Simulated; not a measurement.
# La2Ag2Ge2, PBE with spin-orbit coupling: a self-consistent calculation at fixed positions

Program: an electronic-structure code (development build), plane waves with its own PAW datasets. The cell is a known structure type with other elements put in, at an estimated volume. It was generated, and needn't be a real material.

## Input

Lengths are in Å, energies in eV and positions fractional. Keys for the starting density, mixing and convergence are left out.

```yaml
crystal:
  lattice:
    - [4.522431, 0.0, 0.0]
    - [-2.261216, 3.916545, 0.0]
    - [0.0, 0.0, 8.271022]
  atoms:
    - { symbol: La, position: [0.0, 0.0, 0.0096] }
    - { symbol: La, position: [0.0, 0.0, 0.5096] }
    - { symbol: Ag, position: [0.3333, 0.6667, 0.25] }
    - { symbol: Ag, position: [0.6666, 0.3333, 0.75] }
    - { symbol: Ge, position: [0.3333, 0.6667, 0.7773] }
    - { symbol: Ge, position: [0.6666, 0.3333, 0.2773] }
kpoints:
  mp_grid: { grid: [5, 5, 2], shift: [0.0, 0.0, 0.5] }
magnetization:
  noncollinear: true
  spin_orbit: true
scf:
  occupations: { method: gaussian, width: 0.0378 }
hamiltonian:
  pseudopotentials: { kind: paw_fr }
  xc: pbe
basis:
  ecutwfc: 420
```

## Result

- Free energy: -36290.6267 eV per cell, -6048.4378 eV per atom (its zero depends on the PAW datasets)
- Energy extrapolated to zero smearing: -36290.6243 eV per cell
- Valence electrons: 88
- k-points at the start of the run: 15
- Spin: spinor wavefunctions, with every site's spin moment under 0.01 μB

Electrons near each atom are the smooth valence density's integral over a sphere (radii in Å: La 1.40, Ag 1.40, Ge 1.40). The spheres may overlap, only waves up to 11 Å⁻¹ are summed, and the values aren't ionic charges.

| Atom | Electrons |
|---|---|
| La 1 | 8.15 |
| La 2 | 8.15 |
| Ag 3 | 18.21 |
| Ag 4 | 18.21 |
| Ge 5 | 13.00 |
| Ge 6 | 13.00 |

Long-wave Fourier components of the smooth valence density, as the integral over the cell of the density times exp(-iG·r), in electrons:

| h k l | d, Å | Re | Im |
|---|---|---|---|
| 0 0 2 | 4.136 | -39.4 | 6.17 |
| 0 1 0 | 3.917 | -14.4 | 0.00 |
| 1 0 0 | 3.917 | -14.4 | -0.01 |
| 1 -1 0 | 3.917 | -14.4 | -0.01 |
| 0 1 1 | 3.540 | 6.17 | 3.18 |
| 0 1 -1 | 3.540 | -6.17 | 3.18 |
| 1 0 1 | 3.540 | -6.17 | -3.18 |
| 1 0 -1 | 3.540 | 6.17 | -3.18 |
| 1 -1 1 | 3.540 | 6.17 | 3.18 |
| 1 -1 -1 | 3.540 | -6.17 | 3.18 |
| 0 1 2 | 2.844 | 28.0 | -4.03 |
| 0 1 -2 | 2.844 | 28.0 | 4.03 |
| 1 0 2 | 2.844 | 28.1 | -4.03 |
| 1 0 -2 | 2.844 | 28.1 | 4.04 |

This state isn't known to be the ground state.
